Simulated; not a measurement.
# Ca3NPSr2Cl2, a composed functional: a self-consistent calculation at fixed positions

Program: an electronic-structure code (development build), plane waves with its own PAW datasets. The cell is a stack of two films. It was generated, and needn't be a real material.

## Input

Lengths are in Å, energies in eV and positions fractional. Keys for the starting density, mixing and convergence are left out.

```yaml
crystal:
  lattice:
    - [4.398095, 0.09143, -0.032664]
    - [0.09143, 4.496781, 0.011168]
    - [-0.083408, 0.028517, 11.243363]
  atoms:
    - { symbol: Ca, position: [0.374888, 0.811935, 0.111747] }
    - { symbol: Ca, position: [0.395391, 0.322129, 0.354354] }
    - { symbol: Ca, position: [0.867884, 0.312314, 0.11625] }
    - { symbol: "N", position: [0.374866, 0.300255, 0.122208] }
    - { symbol: P, position: [0.866256, 0.796346, 0.356988] }
    - { symbol: Sr, position: [0.760603, 0.439395, 0.622185] }
    - { symbol: Sr, position: [0.257639, 0.929781, 0.842547] }
    - { symbol: Cl, position: [0.257306, 0.944273, 0.615968] }
    - { symbol: Cl, position: [0.759865, 0.454363, 0.847551] }
kpoints:
  mp_grid: { grid: [4, 4, 2], shift: [0.5, 0.0, 0.0] }
magnetization:
  spin_polarized: false
scf:
  occupations: { method: gaussian, width: 0.2558 }
  lower_state_search: "off"
hamiltonian:
  pseudopotentials: { kind: paw }
  xc: { exchange: r2scan, correlation: pbe }
basis:
  ecutwfc: 500
```

## Result

- Free energy: -15895.6014 eV per cell, -1766.1779 eV per atom (its zero depends on the PAW datasets)
- Energy extrapolated to zero smearing: -15895.5240 eV per cell
- Valence electrons: 74
- k-points at the start of the run: 16
- Spin: not polarised

Electrons near each atom are the smooth valence density's integral over a sphere (radii in Å: Ca 1.40, N 1.02, P 1.39, Sr 1.40, Cl 1.28). The spheres may overlap, only waves up to 11 Å⁻¹ are summed, and the values aren't ionic charges.

| Atom | Electrons |
|---|---|
| Ca 1 | 8.71 |
| Ca 2 | 8.37 |
| Ca 3 | 8.74 |
| N 4 | 4.90 |
| P 5 | 4.31 |
| Sr 6 | 8.09 |
| Sr 7 | 8.12 |
| Cl 8 | 6.32 |
| Cl 9 | 6.33 |

Long-wave Fourier components of the smooth valence density, as its integral over the cell times exp(-iG·r), in electrons:

| h k l | d, Å | Re | Im |
|---|---|---|---|
| 0 0 1 | 11.242 | 6.44 | -3.15 |
| 0 0 2 | 5.621 | -4.57 | -10.0 |
| 0 1 0 | 4.494 | -3.79 | -6.83 |
| 1 0 0 | 4.395 | -6.62 | -4.81 |
| 0 1 1 | 4.181 | -4.72 | 2.72 |
| 0 1 -1 | 4.165 | 7.86 | -2.69 |
| 1 0 -1 | 4.114 | 2.76 | -7.60 |
| 1 0 1 | 4.073 | -3.90 | 2.62 |
| 0 0 3 | 3.747 | -4.89 | -8.11 |
| 0 1 2 | 3.519 | -2.00 | 1.92 |
| 0 1 -2 | 3.501 | 2.93 | -0.34 |
| 1 0 -2 | 3.488 | -0.64 | 1.07 |
| 1 0 2 | 3.437 | 2.03 | 0.51 |
| 1 1 0 | 3.209 | 6.20 | -16.6 |

This state isn't known to be the ground state.
